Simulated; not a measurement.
# IrLa2In7Ru, PBE: a self-consistent calculation at fixed positions

Program: an electronic-structure code (development build), plane waves with its own PAW datasets. The cell is a crystal's, with a point defect. It was generated, and needn't be a real material.

## Input

Lengths are in Å, energies in eV and positions fractional. Keys for the starting density, mixing and convergence are left out.

```yaml
crystal:
  lattice:
    - [4.582262, -0.01407, 0.009574]
    - [-0.01407, 4.510551, 0.022541]
    - [0.025047, 0.058972, 11.962306]
  atoms:
    - { symbol: Ir, position: [0.045623, 0.01983, 0.486058] }
    - { symbol: La, position: [0.016833, 0.037764, 0.820136] }
    - { symbol: La, position: [0.982766, 0.952864, 0.183239] }
    - { symbol: In, position: [0.486172, 0.979147, 0.013434] }
    - { symbol: In, position: [0.999898, 0.483923, 0.997931] }
    - { symbol: Ru, position: [0.982764, 0.544178, 0.633336] }
    - { symbol: In, position: [0.497645, 0.03688, 0.633614] }
    - { symbol: In, position: [0.999526, 0.517876, 0.395172] }
    - { symbol: In, position: [0.466457, 0.016288, 0.376691] }
    - { symbol: In, position: [0.479454, 0.495401, 0.823952] }
    - { symbol: In, position: [0.484244, 0.481988, 0.207702] }
kpoints:
  mp_grid: { grid: [4, 4, 2], shift: [0.0, 0.5, 0.5] }
magnetization:
  spin_polarized: false
scf:
  occupations: { method: fermi_dirac }
  lower_state_search: "off"
hamiltonian:
  pseudopotentials: { kind: paw }
  xc: pbe
basis:
  ecutwfc: 420
```

## Result

- Free energy: -69498.7383 eV per cell, -6318.0671 eV per atom (its zero depends on the PAW datasets)
- Energy extrapolated to zero smearing: -69498.6181 eV per cell
- Valence electrons: 146
- k-points at the start of the run: 16
- Spin: not polarised

Electrons near each atom are the smooth valence density's integral over a sphere (radii in Å: Ir 1.40, La 1.40, In 1.40, Ru 1.40). The spheres may overlap, only waves up to 11 Å⁻¹ are summed, and the values aren't ionic charges.

| Atom | Electrons |
|---|---|
| Ir 1 | 16.24 |
| La 2 | 8.41 |
| La 3 | 8.41 |
| In 4 | 11.60 |
| In 5 | 11.63 |
| Ru 6 | 14.83 |
| In 7 | 11.48 |
| In 8 | 11.76 |
| In 9 | 11.81 |
| In 10 | 11.57 |
| In 11 | 11.60 |

Long-wave Fourier components of the smooth valence density, as its integral over the cell times exp(-iG·r), in electrons:

| h k l | d, Å | Re | Im |
|---|---|---|---|
| 0 0 1 | 11.962 | -11.5 | 1.13 |
| 0 0 2 | 5.981 | 9.91 | 1.34 |
| 1 0 0 | 4.582 | 9.64 | -7.79 |
| 0 1 0 | 4.510 | 3.98 | -1.10 |
| 1 0 1 | 4.285 | -17.7 | 5.78 |
| 1 0 -1 | 4.273 | -15.2 | -0.43 |
| 0 1 1 | 4.234 | -10.8 | -3.45 |
| 0 1 -1 | 4.207 | -13.4 | 4.75 |
| 0 0 3 | 3.987 | 6.11 | -2.89 |
| 1 0 2 | 3.645 | 23.6 | -3.94 |
| 1 0 -2 | 3.630 | 14.2 | -1.71 |
| 0 1 2 | 3.619 | 18.9 | 0.28 |
| 0 1 -2 | 3.584 | 12.2 | -0.91 |
| 1 -1 0 | 3.224 | -13.5 | -9.36 |

This state isn't known to be the ground state.
